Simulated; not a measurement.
# Ag2Ca2Au, PBE: a self-consistent calculation at fixed positions

Program: an electronic-structure code (development build), plane waves with its own PAW datasets. The cell is a crystal's, with a point defect. It was generated, and needn't be a real material.

## Input

Lengths are in Å, energies in eV and positions fractional. Keys for the starting density, mixing and convergence are left out.

```yaml
crystal:
  lattice:
    - [4.527529, 0.020573, -0.001336]
    - [2.234821, -6.240616, -0.105512]
    - [0.001523, -0.084935, -4.893003]
  atoms:
    - { symbol: Ag, position: [0.392227, 0.147786, 0.947406] }
    - { symbol: Ag, position: [0.609243, 0.846411, 0.493553] }
    - { symbol: Ca, position: [0.14153, 0.654973, 0.037474] }
    - { symbol: Ca, position: [0.8666, 0.317195, 0.478742] }
    - { symbol: Au, position: [0.832819, 0.255391, 0.989911] }
kpoints:
  mp_grid: { grid: [4, 3, 4], shift: [0.5, 0.0, 0.5] }
magnetization:
  spin_polarized: false
scf:
  occupations: { method: fermi_dirac }
  lower_state_search: "off"
hamiltonian:
  pseudopotentials: { kind: paw }
  xc: pbe
basis:
  ecutwfc: 420
```

## Result

- Free energy: -31963.5500 eV per cell, -6392.7100 eV per atom (its zero depends on the PAW datasets)
- Energy extrapolated to zero smearing: -31963.5049 eV per cell
- Valence electrons: 77
- k-points at the start of the run: 24
- Spin: not polarised

Electrons near each atom are the smooth valence density's integral over a sphere (radii in Å: Ag 1.40, Ca 1.40, Au 1.40). The spheres may overlap, only waves up to 11 Å⁻¹ are summed, and the values aren't ionic charges.

| Atom | Electrons |
|---|---|
| Ag 1 | 18.38 |
| Ag 2 | 17.93 |
| Ca 3 | 8.29 |
| Ca 4 | 8.69 |
| Au 5 | 18.25 |

Long-wave Fourier components of the smooth valence density, as its integral over the cell times exp(-iG·r), in electrons:

| h k l | d, Å | Re | Im |
|---|---|---|---|
| 0 1 0 | 6.248 | 11.3 | -17.2 |
| 0 0 1 | 4.891 | 14.6 | 2.80 |
| 1 0 0 | 4.269 | -7.29 | 12.9 |
| 1 1 0 | 4.244 | -12.2 | -8.01 |
| 0 1 1 | 3.917 | 4.22 | -22.3 |
| 0 1 -1 | 3.789 | -7.08 | -29.3 |
| 1 0 -1 | 3.234 | 4.44 | -10.4 |
| 1 1 1 | 3.225 | 10.2 | 7.36 |
| 1 0 1 | 3.199 | 8.20 | -18.1 |
| 1 1 -1 | 3.186 | 10.6 | 14.6 |
| 0 2 0 | 3.124 | -26.3 | -0.41 |
| 1 -1 0 | 3.079 | -20.1 | 6.81 |
| 1 2 0 | 3.051 | -26.6 | -11.8 |
| 0 2 1 | 2.675 | -4.45 | -29.3 |

This state isn't known to be the ground state.
